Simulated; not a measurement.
# Pt5AsMnNi, a composed functional: a self-consistent calculation at fixed positions

Program: an electronic-structure code (development build), plane waves with its own PAW datasets. The cell is a crystal's, with a point defect. It was generated, and needn't be a real material.

## Input

Lengths are in Å, energies in eV and positions fractional. Keys for the starting density, mixing and convergence are left out.

```yaml
crystal:
  lattice:
    - [4.10837, 0.13556, 0.035115]
    - [0.13556, 4.029317, -0.035327]
    - [0.063354, -0.063736, 7.16229]
  atoms:
    - { symbol: Pt, position: [0.014844, 0.480102, 0.284584] }
    - { symbol: Pt, position: [0.494072, 0.043575, 0.271622] }
    - { symbol: Pt, position: [0.031838, 0.49376, 0.736958] }
    - { symbol: Pt, position: [0.555692, 0.004823, 0.726132] }
    - { symbol: Pt, position: [0.000106, 0.991999, 0.01308] }
    - { symbol: As, position: [0.035539, 0.971973, 0.506908] }
    - { symbol: Mn, position: [0.489113, 0.529053, 0.985208] }
    - { symbol: Ni, position: [0.414444, 0.592328, 0.510243] }
kpoints:
  mp_grid: { grid: [5, 5, 3], shift: [0.5, 0.5, 0.5] }
magnetization:
  spin_polarized: false
scf:
  occupations: { method: fermi_dirac, width: 0.0689 }
  lower_state_search: "off"
hamiltonian:
  pseudopotentials: { kind: paw }
  xc: { exchange: { rpw86: 0.61, rpbe: 0.39 }, correlation: pbe }
basis:
  ecutwfc: 420
```

## Result

- Free energy: -77529.9206 eV per cell, -9691.2401 eV per atom (its zero depends on the PAW datasets)
- Energy extrapolated to zero smearing: -77529.8115 eV per cell
- Valence electrons: 138
- k-points at the start of the run: 38
- Spin: not polarised

Electrons near each atom are the smooth valence density's integral over a sphere (radii in Å: Pt 1.40, As 1.40, Mn 1.40, Ni 1.38). The spheres may overlap, only waves up to 11 Å⁻¹ are summed, and the values aren't ionic charges.

| Atom | Electrons |
|---|---|
| Pt 1 | 17.15 |
| Pt 2 | 17.10 |
| Pt 3 | 17.17 |
| Pt 4 | 17.14 |
| Pt 5 | 16.97 |
| As 6 | 14.72 |
| Mn 7 | 14.33 |
| Ni 8 | 18.46 |

Long-wave Fourier components of the smooth valence density, as its integral over the cell times exp(-iG·r), in electrons:

| h k l | d, Å | Re | Im |
|---|---|---|---|
| 0 0 1 | 7.161 | -10.1 | 1.93 |
| 1 0 0 | 4.101 | 0.25 | -11.2 |
| 0 1 0 | 4.022 | -0.09 | 7.08 |
| 1 0 1 | 3.587 | -0.04 | 7.47 |
| 0 0 2 | 3.580 | 1.55 | 0.12 |
| 0 1 -1 | 3.535 | 7.50 | -4.11 |
| 1 0 -1 | 3.531 | 5.31 | 10.6 |
| 0 1 1 | 3.479 | -1.92 | -8.62 |
| 1 1 0 | 2.973 | 2.70 | 6.23 |
| 1 -1 0 | 2.780 | -4.72 | 14.8 |
| 1 1 -1 | 2.746 | 5.81 | -2.28 |
| 1 1 1 | 2.745 | -0.26 | 1.17 |
| 1 0 2 | 2.722 | -1.59 | -9.57 |
| 0 1 -2 | 2.699 | -3.16 | 20.8 |

This state isn't known to be the ground state.
